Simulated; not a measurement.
# Cr6Ga2, a composed functional: a self-consistent calculation at fixed positions

Program: an electronic-structure code (development build), plane waves with its own PAW datasets. The cell is a slab in vacuum. It was generated, and needn't be a real material.

## Input

Lengths are in Å, energies in eV and positions fractional. Keys for the starting density, mixing and convergence are left out.

```yaml
crystal:
  lattice:
    - [4.546455, 0.0, 0.0]
    - [-0.161653, -4.737193, 0.0]
    - [0.0, 0.0, 12.373422]
  atoms:
    - { symbol: Cr, position: [0.250236, 0.523606, 0.33014] }
    - { symbol: Cr, position: [0.492963, 0.009668, 0.234257] }
    - { symbol: Cr, position: [0.76033, 0.508439, 0.332578] }
    - { symbol: Cr, position: [0.48192, 0.007763, 0.045549] }
    - { symbol: Cr, position: [0.004018, 0.761835, 0.138973] }
    - { symbol: Cr, position: [0.964455, 0.25385, 0.146221] }
    - { symbol: Ga, position: [0.981367, 0.969774, 0.329544] }
    - { symbol: Ga, position: [0.492778, 0.515309, 0.142743] }
kpoints:
  mp_grid: { grid: [4, 4, 1], shift: [0.5, 0.0, 0.0] }
magnetization:
  spin_polarized: false
scf:
  occupations: { method: fermi_dirac }
  lower_state_search: "off"
hamiltonian:
  pseudopotentials: { kind: paw }
  xc:
    exchange: { pbe: { weight: 1.0, kappa: 0.543, mu: 0.1076 } }
    correlation: pbe
basis:
  ecutwfc: 420
```

## Result

- Free energy: -27476.3521 eV per cell, -3434.5440 eV per atom (its zero depends on the PAW datasets)
- Energy extrapolated to zero smearing: -27476.1423 eV per cell
- Valence electrons: 110
- k-points at the start of the run: 8
- Spin: not polarised

Electrons near each atom are the smooth valence density's integral over a sphere (radii in Å: Cr 1.40, Ga 1.40). The spheres may overlap, only waves up to 11 Å⁻¹ are summed, and the values aren't ionic charges.

| Atom | Electrons |
|---|---|
| Cr 1 | 13.56 |
| Cr 2 | 13.55 |
| Cr 3 | 13.58 |
| Cr 4 | 13.16 |
| Cr 5 | 13.57 |
| Cr 6 | 13.55 |
| Ga 7 | 12.37 |
| Ga 8 | 12.48 |

Long-wave Fourier components of the smooth valence density, as its integral over the cell times exp(-iG·r), in electrons:

| h k l | d, Å | Re | Im |
|---|---|---|---|
| 0 0 1 | 12.373 | 19.9 | -83.4 |
| 0 0 2 | 6.187 | -29.5 | -14.1 |
| 0 1 0 | 4.737 | 0.53 | 4.23 |
| 1 0 0 | 4.544 | 0.69 | 1.23 |
| 0 1 1 | 4.424 | 15.0 | 2.11 |
| 0 1 -1 | 4.424 | 8.10 | -5.43 |
| 1 0 1 | 4.265 | -8.29 | -5.45 |
| 1 0 -1 | 4.265 | -11.3 | 3.56 |
| 0 0 3 | 4.125 | 7.19 | -10.4 |
| 0 1 2 | 3.761 | 3.62 | -9.63 |
| 0 1 -2 | 3.761 | 9.11 | 7.14 |
| 1 0 2 | 3.662 | -6.74 | 5.05 |
| 1 0 -2 | 3.662 | -6.04 | -7.77 |
| 1 -1 0 | 3.337 | -4.28 | -2.41 |

This state isn't known to be the ground state.
